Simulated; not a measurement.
# Mn2Ge2Mg2, HSE06: a self-consistent calculation at fixed positions

Program: an electronic-structure code (development build), plane waves with its own PAW datasets. The cell matches entry 1539680 of the Crystallography Open Database, at 0.976 times its volume per atom.

## Input

Lengths are in Å, energies in eV and positions fractional. Keys for the starting density, mixing and convergence are left out.

```yaml
crystal:
  lattice:
    - [3.93762523, 0.0, 0.0]
    - [0.0, 3.93762523, 0.0]
    - [0.0, 0.0, 6.49856939]
  atoms:
    - { symbol: Mn, position: [0.75, 0.25, 0.5], spin: 4.5 }
    - { symbol: Mn, position: [0.25, 0.75, 0.5], spin: -4.5 }
    - { symbol: Ge, position: [0.25, 0.25, 0.7483], spin: 0.0 }
    - { symbol: Ge, position: [0.75, 0.75, 0.2517], spin: 0.0 }
    - { symbol: Mg, position: [0.25, 0.25, 0.1623], spin: 0.0 }
    - { symbol: Mg, position: [0.75, 0.75, 0.8377], spin: 0.0 }
kpoints:
  mp_grid: { grid: [5, 5, 3], shift: [0, 0, 0] }
magnetization:
  spin_polarized: true
scf:
  occupations: { method: fermi_dirac }
hamiltonian:
  pseudopotentials: { kind: paw }
  xc: hse06
basis:
  ecutwfc: 420
```

## Result

- Free energy: -20237.2639 eV per cell, -3372.8773 eV per atom (its zero depends on the PAW datasets)
- Energy extrapolated to zero smearing: -20237.2476 eV per cell
- Valence electrons: 78
- k-points at the start of the run: 12
- Spin: collinear
- Total spin moment of the cell: about 0.0 μB

Electrons near each atom are the smooth valence density's integral over a sphere (radii in Å: Mn 1.40, Ge 1.40, Mg 1.40). The spheres may overlap, only waves up to 11 Å⁻¹ are summed, and the values aren't ionic charges. The spin moments are the program's own, from other spheres that don't overlap.

| Atom | Electrons | Spin moment, μB |
|---|---|---|
| Mn 1 | 14.50 | 3.86 |
| Mn 2 | 14.50 | -3.86 |
| Ge 3 | 13.33 | 0.00 |
| Ge 4 | 13.33 | 0.00 |
| Mg 5 | 8.97 | 0.00 |
| Mg 6 | 8.97 | 0.00 |

Long-wave Fourier components of the smooth valence density, as its integral over the cell times exp(-iG·r), in electrons:

| h k l | d, Å | Re | Im |
|---|---|---|---|
| 0 0 1 | 6.499 | -18.2 | 0.00 |
| 0 1 1 | 3.368 | 8.09 | 0.00 |
| 0 1 -1 | 3.368 | -8.09 | 0.00 |
| 1 0 1 | 3.368 | 8.09 | 0.00 |
| 1 0 -1 | 3.368 | -8.09 | 0.00 |
| 0 0 2 | 3.249 | -5.30 | 0.00 |
| 1 1 0 | 2.784 | -12.5 | 0.00 |
| 1 -1 0 | 2.784 | 12.5 | 0.00 |
| 1 1 1 | 2.559 | -25.3 | 0.00 |
| 1 1 -1 | 2.559 | -25.3 | 0.00 |
| 1 -1 1 | 2.559 | 25.3 | 0.00 |
| 1 -1 -1 | 2.559 | 25.3 | 0.00 |
| 0 1 2 | 2.506 | -11.9 | 0.00 |
| 0 1 -2 | 2.506 | 11.9 | 0.00 |

This state isn't known to be the ground state.
